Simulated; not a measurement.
# Eu2P4Mn4, PBE: a self-consistent calculation at fixed positions

Program: an electronic-structure code (development build), plane waves with its own PAW datasets. The cell matches entry 1525183 of the Crystallography Open Database, at 1.030 times its volume per atom.

## Input

Lengths are in Å, energies in eV and positions fractional. Keys for the starting density, mixing and convergence are left out.

```yaml
crystal:
  lattice:
    - [8.36935154, 0.0, 0.0]
    - [-2.09233789, 3.62403224, 0.0]
    - [0.0, 0.0, 7.10475727]
  atoms:
    - { symbol: Eu, position: [0.0, 0.0, 0.0], spin: 7.0 }
    - { symbol: Eu, position: [0.5, 0.0, 0.0], spin: 7.0 }
    - { symbol: P, position: [0.16665, 0.6667, 0.26] }
    - { symbol: P, position: [0.66665, 0.6667, 0.26] }
    - { symbol: P, position: [0.33335, 0.3333, 0.74] }
    - { symbol: P, position: [0.83335, 0.3333, 0.74] }
    - { symbol: Mn, position: [0.16665, 0.6667, 0.62], spin: 4.5 }
    - { symbol: Mn, position: [0.66665, 0.6667, 0.62], spin: 4.5 }
    - { symbol: Mn, position: [0.33335, 0.3333, 0.38], spin: 4.5 }
    - { symbol: Mn, position: [0.83335, 0.3333, 0.38], spin: 4.5 }
kpoints:
  mp_grid: { grid: [3, 5, 3], shift: [0.0, 0.5, 0.0] }
magnetization:
  spin_polarized: true
scf:
  occupations: { method: fermi_dirac, width: 0.1139 }
hamiltonian:
  pseudopotentials: { kind: paw }
  xc: pbe
basis:
  ecutwfc: 420
```

## Result

- Free energy: -36157.8591 eV per cell, -3615.7859 eV per atom (its zero depends on the PAW datasets)
- Energy extrapolated to zero smearing: -36157.6962 eV per cell
- Valence electrons: 114
- k-points at the start of the run: 23 (the crystal's symmetry wasn't imposed)
- Spin: collinear
- Total spin moment of the cell: about 13.6 μB

Electrons near each atom are the smooth valence density's integral over a sphere (radii in Å: Eu 1.40, P 1.39, Mn 1.40). The spheres may overlap, only waves up to 11 Å⁻¹ are summed, and the values aren't ionic charges. The spin moments are the program's own, from other spheres that don't overlap.

| Atom | Electrons | Spin moment, μB |
|---|---|---|
| Eu 1 | 14.76 | 6.65 |
| Eu 2 | 14.76 | 6.65 |
| P 3 | 4.58 | -0.03 |
| P 4 | 4.58 | -0.03 |
| P 5 | 4.58 | -0.02 |
| P 6 | 4.58 | -0.02 |
| Mn 7 | 14.11 | -3.72 |
| Mn 8 | 14.11 | -3.72 |
| Mn 9 | 14.10 | 3.73 |
| Mn 10 | 14.10 | 3.73 |

Long-wave Fourier components of the smooth valence density, as its integral over the cell times exp(-iG·r), in electrons:

| h k l | d, Å | Re | Im |
|---|---|---|---|
| 0 0 1 | 7.105 | -11.5 | 0.03 |
| 2 -1 0 | 3.624 | -5.55 | 0.02 |
| 2 0 0 | 3.624 | -5.52 | -0.01 |
| 0 1 0 | 3.624 | -5.52 | 0.02 |
| 0 0 2 | 3.552 | 15.2 | 0.01 |
| 2 -1 1 | 3.228 | 18.3 | 0.01 |
| 2 -1 -1 | 3.228 | 54.8 | 0.00 |
| 2 0 1 | 3.228 | 54.8 | 0.00 |
| 2 0 -1 | 3.228 | 18.3 | -0.01 |
| 0 1 1 | 3.228 | 18.3 | 0.01 |
| 0 1 -1 | 3.228 | 54.8 | 0.00 |
| 2 -1 2 | 2.537 | 49.0 | -0.01 |
| 2 -1 -2 | 2.537 | -13.8 | 0.00 |
| 2 0 2 | 2.537 | -13.9 | 0.01 |

This state isn't known to be the ground state.
